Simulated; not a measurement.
# F8P4Cs4, a composed functional: a self-consistent calculation at fixed positions

Program: an electronic-structure code (development build), plane waves with its own PAW datasets. The cell is a known structure type with other elements put in, at an estimated volume. It was generated, and needn't be a real material.

## Input

Lengths are in Å, energies in eV and positions fractional. Keys for the starting density, mixing and convergence are left out.

```yaml
crystal:
  lattice:
    - [6.23066, 0.0, 0.0]
    - [3.11533, -6.033684, 0.0]
    - [0.119886, 0.0, -8.479482]
  atoms:
    - { symbol: F, position: [0.663, 0.674, 0.75] }
    - { symbol: F, position: [0.337, 0.326, 0.25] }
    - { symbol: P, position: [0.459, 0.582, 0.638] }
    - { symbol: P, position: [0.959, 0.582, 0.862] }
    - { symbol: P, position: [0.541, 0.418, 0.362] }
    - { symbol: P, position: [0.041, 0.418, 0.138] }
    - { symbol: Cs, position: [0.6617, 0.1822, 0.9275] }
    - { symbol: Cs, position: [0.1561, 0.1822, 0.5725] }
    - { symbol: Cs, position: [0.3383, 0.8178, 0.0725] }
    - { symbol: Cs, position: [0.8439, 0.8178, 0.4275] }
    - { symbol: F, position: [0.151, 0.698, 0.75] }
    - { symbol: F, position: [0.849, 0.302, 0.25] }
    - { symbol: F, position: [0.601, 0.286, 0.577] }
    - { symbol: F, position: [0.113, 0.286, 0.923] }
    - { symbol: F, position: [0.399, 0.714, 0.423] }
    - { symbol: F, position: [0.887, 0.714, 0.077] }
kpoints:
  mp_grid: { grid: [3, 3, 2], shift: [0.0, 0.5, 0.5] }
magnetization:
  spin_polarized: false
scf:
  occupations: { method: fermi_dirac, width: 0.0112 }
  lower_state_search: "off"
hamiltonian:
  pseudopotentials: { kind: paw }
  xc: { exchange: r2scan, correlation: pbe }
basis:
  ecutwfc: 500
```

## Result

- Free energy: -32241.2664 eV per cell, -2015.0792 eV per atom (its zero depends on the PAW datasets)
- Energy extrapolated to zero smearing: -32241.2649 eV per cell
- Valence electrons: 112
- k-points at the start of the run: 6
- Spin: not polarised

Electrons near each atom are the smooth valence density's integral over a sphere (radii in Å: F 0.96, P 1.39, Cs 1.40). The spheres may overlap, only waves up to 11 Å⁻¹ are summed, and the values aren't ionic charges.

| Atom | Electrons |
|---|---|
| F 1 | 6.76 |
| F 2 | 6.76 |
| P 3 | 5.03 |
| P 4 | 5.03 |
| P 5 | 5.03 |
| P 6 | 5.03 |
| Cs 7 | 6.71 |
| Cs 8 | 6.71 |
| Cs 9 | 6.71 |
| Cs 10 | 6.71 |
| F 11 | 6.76 |
| F 12 | 6.76 |
| F 13 | 6.80 |
| F 14 | 6.80 |
| F 15 | 6.80 |
| F 16 | 6.80 |

Long-wave Fourier components of the smooth valence density, as its integral over the cell times exp(-iG·r), in electrons:

| h k l | d, Å | Re | Im |
|---|---|---|---|
| 0 1 0 | 6.034 | -18.8 | 0.00 |
| 1 0 0 | 5.536 | 0.58 | 0.00 |
| 1 1 0 | 5.536 | 0.58 | 0.00 |
| 0 1 1 | 4.916 | -7.74 | 0.00 |
| 0 1 -1 | 4.916 | 7.74 | 0.00 |
| 1 0 1 | 4.662 | 14.7 | 0.00 |
| 1 1 1 | 4.662 | -14.7 | 0.00 |
| 1 0 -1 | 4.609 | 15.1 | 0.00 |
| 1 1 -1 | 4.609 | -15.1 | 0.00 |
| 0 0 2 | 4.240 | -0.48 | 0.00 |
| 0 1 2 | 3.469 | 11.5 | 0.00 |
| 0 1 -2 | 3.469 | 11.5 | 0.00 |
| 1 0 2 | 3.387 | -1.11 | 0.00 |
| 1 1 2 | 3.387 | -1.11 | 0.00 |

This state isn't known to be the ground state.
